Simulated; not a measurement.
# Al2Pd2F2, PBE: a self-consistent calculation at fixed positions

Program: an electronic-structure code (development build), plane waves with its own PAW datasets. The cell is a known structure type with other elements put in, then strained and with its atoms displaced. It was generated, and needn't be a real material.

## Input

Lengths are in Å, energies in eV and positions fractional. Keys for the starting density, mixing and convergence are left out.

```yaml
crystal:
  lattice:
    - [1.797698, 3.113898, 0.014552]
    - [-1.796061, 3.112954, 0.008357]
    - [0.011272, 0.024065, 6.543531]
  atoms:
    - { symbol: Al, position: [0.033895, 0.996732, 0.476498] }
    - { symbol: Al, position: [0.041378, 0.903622, 0.014304] }
    - { symbol: Pd, position: [0.659662, 0.679919, 0.742206] }
    - { symbol: Pd, position: [0.37665, 0.358773, 0.267155] }
    - { symbol: F, position: [0.307235, 0.325112, 0.740362] }
    - { symbol: F, position: [0.633864, 0.657045, 0.244025] }
kpoints:
  mp_grid: { grid: [6, 6, 3], shift: [0.0, 0.0, 0.0] }
magnetization:
  spin_polarized: false
scf:
  occupations: { method: fermi_dirac }
  lower_state_search: "off"
hamiltonian:
  pseudopotentials: { kind: paw }
  xc: pbe
basis:
  ecutwfc: 420
```

## Result

- Free energy: -16632.1908 eV per cell, -2772.0318 eV per atom (its zero depends on the PAW datasets)
- Energy extrapolated to zero smearing: -16632.1714 eV per cell
- Valence electrons: 56
- k-points at the start of the run: 56
- Spin: not polarised

Electrons near each atom are the smooth valence density's integral over a sphere (radii in Å: Al 1.40, Pd 1.40, F 0.96). The spheres may overlap, only waves up to 11 Å⁻¹ are summed, and the values aren't ionic charges.

| Atom | Electrons |
|---|---|
| Al 1 | 2.29 |
| Al 2 | 2.13 |
| Pd 3 | 17.65 |
| Pd 4 | 18.27 |
| F 5 | 6.78 |
| F 6 | 6.92 |

Long-wave Fourier components of the smooth valence density, as its integral over the cell times exp(-iG·r), in electrons:

| h k l | d, Å | Re | Im |
|---|---|---|---|
| 0 0 1 | 6.543 | -2.71 | -0.39 |
| 0 0 2 | 3.272 | -34.2 | 0.47 |
| 1 1 0 | 3.113 | -11.5 | 0.73 |
| 1 0 0 | 3.113 | -19.5 | 0.42 |
| 0 1 0 | 3.112 | -17.2 | 1.60 |
| 1 1 1 | 2.819 | 12.0 | -8.14 |
| 1 0 1 | 2.818 | -7.19 | 4.19 |
| 0 1 1 | 2.811 | -8.58 | 3.72 |
| 0 1 -1 | 2.809 | 10.5 | -1.59 |
| 1 0 -1 | 2.804 | 9.35 | -2.55 |
| 1 1 -1 | 2.803 | -10.9 | 6.14 |
| 1 1 2 | 2.264 | 6.96 | 0.60 |
| 1 0 2 | 2.263 | 17.0 | -1.01 |
| 0 1 2 | 2.256 | 15.5 | -1.44 |

This state isn't known to be the ground state.
